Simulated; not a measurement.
# O8Bi4K4, LDA: a self-consistent calculation at fixed positions

Program: an electronic-structure code (development build), plane waves with its own PAW datasets. The cell is a slab in vacuum. It was generated, and needn't be a real material.

## Input

Lengths are in Å, energies in eV and positions fractional. Keys for the starting density, mixing and convergence are left out.

```yaml
crystal:
  lattice:
    - [5.521927, 0.0, 0.0]
    - [-0.142638, 5.622056, 0.0]
    - [0.0, 0.0, 24.98785658]
  atoms:
    - { symbol: O, position: [0.638431, 0.013262, 0.34880451] }
    - { symbol: O, position: [0.053074, 0.435503, 0.54328262] }
    - { symbol: O, position: [0.215141, 0.573371, 0.3575092] }
    - { symbol: O, position: [0.629347, 0.008104, 0.5556593] }
    - { symbol: O, position: [0.793104, 0.432282, 0.45593927] }
    - { symbol: O, position: [0.214392, 0.861818, 0.65119549] }
    - { symbol: O, position: [0.206585, 0.849417, 0.44690473] }
    - { symbol: O, position: [0.630737, 0.284367, 0.64236364] }
    - { symbol: Bi, position: [0.251475, 0.966679, 0.35326177] }
    - { symbol: Bi, position: [0.674678, 0.392241, 0.5506274] }
    - { symbol: Bi, position: [0.170493, 0.475659, 0.45094313] }
    - { symbol: Bi, position: [0.592196, 0.904871, 0.64824518] }
    - { symbol: K, position: [0.719545, 0.488032, 0.35378554] }
    - { symbol: K, position: [0.147072, 0.925143, 0.54853627] }
    - { symbol: K, position: [0.69746, 0.942532, 0.45195889] }
    - { symbol: K, position: [0.119832, 0.377589, 0.64779215] }
kpoints:
  mp_grid: { grid: [3, 3, 1], shift: [0.5, 0.5, 0.0] }
magnetization:
  spin_polarized: false
scf:
  occupations: { method: fermi_dirac }
hamiltonian:
  pseudopotentials: { kind: paw }
  xc: lda
basis:
  ecutwfc: 420
efield:
  axis: 3
  dipole_correction: true
  amplitude: -0.273
```

## Result

- Free energy: -58768.8169 eV per cell, -3673.0511 eV per atom (its zero depends on the PAW datasets)
- Energy extrapolated to zero smearing: -58768.8142 eV per cell
- Valence electrons: 144
- k-points at the start of the run: 5
- Spin: not polarised

Electrons near each atom are the smooth valence density's integral over a sphere (radii in Å: O 0.95, Bi 1.40, K 1.40). The spheres may overlap, only waves up to 11 Å⁻¹ are summed, and the values aren't ionic charges.

| Atom | Electrons |
|---|---|
| O 1 | 5.48 |
| O 2 | 5.58 |
| O 3 | 5.51 |
| O 4 | 5.55 |
| O 5 | 5.57 |
| O 6 | 5.51 |
| O 7 | 5.57 |
| O 8 | 5.55 |
| Bi 9 | 12.70 |
| Bi 10 | 12.80 |
| Bi 11 | 12.85 |
| Bi 12 | 12.80 |
| K 13 | 7.87 |
| K 14 | 7.91 |
| K 15 | 7.90 |
| K 16 | 7.86 |

Long-wave Fourier components of the smooth valence density, as its integral over the cell times exp(-iG·r), in electrons:

| h k l | d, Å | Re | Im |
|---|---|---|---|
| 0 0 1 | 24.988 | -111 | 0.43 |
| 0 0 2 | 12.494 | 37.6 | -0.30 |
| 0 0 3 | 8.329 | 22.3 | -0.24 |
| 0 0 4 | 6.247 | -33.0 | 0.50 |
| 0 1 0 | 5.622 | 2.89 | 0.76 |
| 1 0 0 | 5.520 | -4.39 | -2.30 |
| 0 1 1 | 5.485 | 7.62 | 4.10 |
| 0 1 -1 | 5.485 | -3.65 | -2.03 |
| 1 0 1 | 5.390 | -8.08 | -4.41 |
| 1 0 -1 | 5.390 | 8.30 | 4.79 |
| 0 1 2 | 5.127 | -21.1 | -9.38 |
| 0 1 -2 | 5.127 | -2.52 | 0.16 |
| 1 0 2 | 5.049 | 21.5 | 11.3 |
| 1 0 -2 | 5.049 | -3.77 | -2.83 |

This state isn't known to be the ground state.
